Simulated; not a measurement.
# Y2K2S3Se, r2SCAN: a self-consistent calculation at fixed positions

Program: an electronic-structure code (development build), plane waves with its own PAW datasets. The cell is a crystal's, with a point defect. It was generated, and needn't be a real material.

## Input

Lengths are in Å, energies in eV and positions fractional. Keys for the starting density, mixing and convergence are left out.

```yaml
crystal:
  lattice:
    - [6.022542, 3.418717, 0.023024]
    - [-2.02115, 3.442336, -0.022588]
    - [0.048185, -2.314377, 7.219078]
  atoms:
    - { symbol: "Y", position: [0.248701, 0.705878, 0.507166] }
    - { symbol: "Y", position: [0.727334, 0.258468, 0.492795] }
    - { symbol: K, position: [0.015097, 0.012373, 0.981636] }
    - { symbol: K, position: [0.507932, 0.499739, 0.992446] }
    - { symbol: S, position: [0.100012, 0.31607, 0.69089] }
    - { symbol: Se, position: [0.610787, 0.867977, 0.69131] }
    - { symbol: S, position: [0.364867, 0.212888, 0.314126] }
    - { symbol: S, position: [0.870612, 0.585711, 0.271479] }
kpoints:
  mp_grid: { grid: [3, 5, 3], shift: [0.0, 0.5, 0.0] }
magnetization:
  spin_polarized: false
scf:
  occupations: { method: fermi_dirac }
  lower_state_search: "off"
hamiltonian:
  pseudopotentials: { kind: paw }
  xc: r2scan
basis:
  ecutwfc: 500
```

## Result

- Free energy: -19015.7640 eV per cell, -2376.9705 eV per atom (its zero depends on the PAW datasets)
- Energy extrapolated to zero smearing: -19015.7640 eV per cell
- Valence electrons: 74
- k-points at the start of the run: 23
- Spin: not polarised

Electrons near each atom are the smooth valence density's integral over a sphere (radii in Å: Y 1.40, K 1.40, S 1.32, Se 1.40). The spheres may overlap, only waves up to 11 Å⁻¹ are summed, and the values aren't ionic charges.

| Atom | Electrons |
|---|---|
| Y 1 | 9.03 |
| Y 2 | 8.91 |
| K 3 | 7.88 |
| K 4 | 7.88 |
| S 5 | 5.47 |
| Se 6 | 15.35 |
| S 7 | 5.56 |
| S 8 | 5.39 |

Long-wave Fourier components of the smooth valence density, as its integral over the cell times exp(-iG·r), in electrons:

| h k l | d, Å | Re | Im |
|---|---|---|---|
| 0 0 1 | 7.211 | -13.1 | 9.94 |
| 1 0 0 | 6.844 | -8.14 | 5.87 |
| 1 0 -1 | 5.389 | 9.20 | 4.84 |
| 1 0 1 | 4.626 | -0.58 | -7.69 |
| 0 1 -1 | 3.858 | 7.19 | -10.5 |
| 0 1 0 | 3.836 | 2.33 | 3.33 |
| 0 0 2 | 3.606 | 6.43 | -5.25 |
| 1 -1 0 | 3.429 | 1.07 | 9.27 |
| 2 0 0 | 3.422 | 2.00 | -11.7 |
| 1 0 -2 | 3.410 | -0.84 | -9.14 |
| 1 1 -1 | 3.397 | 2.73 | 4.19 |
| 1 -1 1 | 3.325 | 2.18 | -4.72 |
| 2 0 -1 | 3.291 | 1.59 | -0.54 |
| 1 1 0 | 3.269 | 2.09 | -1.54 |

This state isn't known to be the ground state.
